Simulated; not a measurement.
# Tm2Si2Al, PBE: a self-consistent calculation at fixed positions

Program: an electronic-structure code (development build), plane waves with its own PAW datasets. The cell matches entry 1526752 of the Crystallography Open Database, at 1.049 times its volume per atom.

## Input

Lengths are in Å, energies in eV and positions fractional. Keys for the starting density, mixing and convergence are left out.

```yaml
crystal:
  lattice:
    - [-4.29526812, 2.91482768, 2.02417178]
    - [4.29526812, -2.91482768, 2.02417178]
    - [4.29526812, 2.91482768, -2.02417178]
  atoms:
    - { symbol: Tm, position: [0.5, 0.21287, 0.71287], spin: 2.0 }
    - { symbol: Tm, position: [0.5, 0.78713, 0.28713], spin: -2.0 }
    - { symbol: Si, position: [0.7899, 0.5, 0.2899] }
    - { symbol: Si, position: [0.2101, 0.5, 0.7101] }
    - { symbol: Al, position: [0.0, 0.0, 0.0] }
kpoints:
  mp_grid: { grid: [5, 5, 4], shift: [0.0, 0.5, 0.5] }
magnetization:
  spin_polarized: true
scf:
  occupations: { method: fermi_dirac, width: 0.0767 }
hamiltonian:
  pseudopotentials: { kind: paw }
  xc: pbe
basis:
  ecutwfc: 420
```

## Result

- Free energy: -27635.1335 eV per cell, -5527.0267 eV per atom (its zero depends on the PAW datasets)
- Energy extrapolated to zero smearing: -27634.9774 eV per cell
- Valence electrons: 57
- k-points at the start of the run: 50
- Spin: collinear
- Total spin moment of the cell: about 0.0 μB

Electrons near each atom are the smooth valence density's integral over a sphere (radii in Å: Tm 1.40, Si 1.40, Al 1.40). The spheres may overlap, only waves up to 11 Å⁻¹ are summed, and the values aren't ionic charges. The spin moments are the program's own, from other spheres that don't overlap.

| Atom | Electrons | Spin moment, μB |
|---|---|---|
| Tm 1 | 20.89 | 1.44 |
| Tm 2 | 20.89 | -1.44 |
| Si 3 | 3.42 | 0.00 |
| Si 4 | 3.42 | 0.00 |
| Al 5 | 2.11 | 0.00 |

Long-wave Fourier components of the smooth valence density, as its integral over the cell times exp(-iG·r), in electrons:

| h k l | d, Å | Re | Im |
|---|---|---|---|
| 0 0 1 | 4.824 | -8.57 | 0.00 |
| 1 -1 0 | 4.824 | -8.57 | 0.00 |
| 1 -1 -1 | 4.295 | -27.5 | 0.00 |
| 0 1 0 | 3.662 | 5.55 | 0.00 |
| 1 0 -1 | 3.662 | 5.55 | 0.00 |
| 0 1 -1 | 3.325 | -31.8 | 0.00 |
| 1 0 0 | 3.325 | -31.8 | 0.00 |
| 1 -1 1 | 2.915 | 29.5 | 0.00 |
| 0 1 1 | 2.629 | 26.4 | 0.00 |
| 1 0 -2 | 2.629 | 26.4 | 0.00 |
| 1 -2 0 | 2.629 | 26.4 | 0.00 |
| 2 -1 -1 | 2.629 | 26.4 | 0.00 |
| 1 -1 -2 | 2.570 | 18.2 | 0.00 |
| 2 -2 -1 | 2.570 | 18.2 | 0.00 |

This state isn't known to be the ground state. An open f shell has many self-consistent states, and a run often ends in a higher one.
